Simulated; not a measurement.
# BiAgCs2Br6, a composed functional: a self-consistent calculation at fixed positions

Program: an electronic-structure code (development build), plane waves with its own PAW datasets. The cell matches entry 4131244 of the Crystallography Open Database, at 1.015 times its volume per atom.

## Input

Lengths are in Å, energies in eV and positions fractional. Keys for the starting density, mixing and convergence are left out.

```yaml
crystal:
  lattice:
    - [0.0, 5.643614, 5.643614]
    - [5.643614, 0.0, 5.643614]
    - [5.643614, 5.643614, 0.0]
  atoms:
    - { symbol: Bi, position: [0.0, 0.0, 0.0] }
    - { symbol: Ag, position: [0.5, 0.5, 0.5] }
    - { symbol: Cs, position: [0.25, 0.25, 0.25] }
    - { symbol: Cs, position: [0.75, 0.75, 0.75] }
    - { symbol: Br, position: [0.25055, 0.74945, 0.25055] }
    - { symbol: Br, position: [0.25055, 0.74945, 0.74945] }
    - { symbol: Br, position: [0.74945, 0.25055, 0.74945] }
    - { symbol: Br, position: [0.74945, 0.25055, 0.25055] }
    - { symbol: Br, position: [0.25055, 0.25055, 0.74945] }
    - { symbol: Br, position: [0.74945, 0.74945, 0.25055] }
kpoints:
  mp_grid: { grid: [3, 3, 3], shift: [0.0, 0.0, 0.0] }
magnetization:
  spin_polarized: false
scf:
  occupations: { method: fermi_dirac }
  lower_state_search: "off"
hamiltonian:
  pseudopotentials: { kind: paw }
  xc: { exchange: { slater: 0.29, b88: 0.71 }, correlation: pbesol }
basis:
  ecutwfc: 420
```

## Result

- Free energy: -47722.9293 eV per cell, -4772.2929 eV per atom (its zero depends on the PAW datasets)
- Energy extrapolated to zero smearing: -47722.9292 eV per cell
- Valence electrons: 94
- k-points at the start of the run: 4
- Spin: not polarised

Electrons near each atom are the smooth valence density's integral over a sphere (radii in Å: Bi 1.40, Ag 1.40, Cs 1.40, Br 1.40). The spheres may overlap, only waves up to 11 Å⁻¹ are summed, and the values aren't ionic charges.

| Atom | Electrons |
|---|---|
| Bi 1 | 12.63 |
| Ag 2 | 17.89 |
| Cs 3 | 6.66 |
| Cs 4 | 6.66 |
| Br 5 | 6.06 |
| Br 6 | 6.06 |
| Br 7 | 6.06 |
| Br 8 | 6.06 |
| Br 9 | 6.06 |
| Br 10 | 6.06 |

Long-wave Fourier components of the smooth valence density, as its integral over the cell times exp(-iG·r), in electrons:

| h k l | d, Å | Re | Im |
|---|---|---|---|
| 0 0 1 | 6.517 | -4.71 | 0.00 |
| 0 1 0 | 6.517 | -4.71 | 0.00 |
| 1 0 0 | 6.517 | -4.71 | 0.00 |
| 1 1 1 | 6.517 | -4.71 | 0.00 |
| 0 1 1 | 5.644 | 27.1 | 0.00 |
| 1 0 1 | 5.644 | 27.1 | 0.00 |
| 1 1 0 | 5.644 | 27.1 | 0.00 |
| 0 1 -1 | 3.991 | 25.4 | 0.00 |
| 1 0 -1 | 3.991 | 25.4 | 0.00 |
| 1 1 2 | 3.991 | 25.4 | 0.00 |
| 1 2 1 | 3.991 | 25.4 | 0.00 |
| 1 -1 0 | 3.991 | 25.4 | 0.00 |
| 2 1 1 | 3.991 | 25.4 | 0.00 |
| 0 1 2 | 3.403 | -4.87 | 0.00 |

This state isn't known to be the ground state.
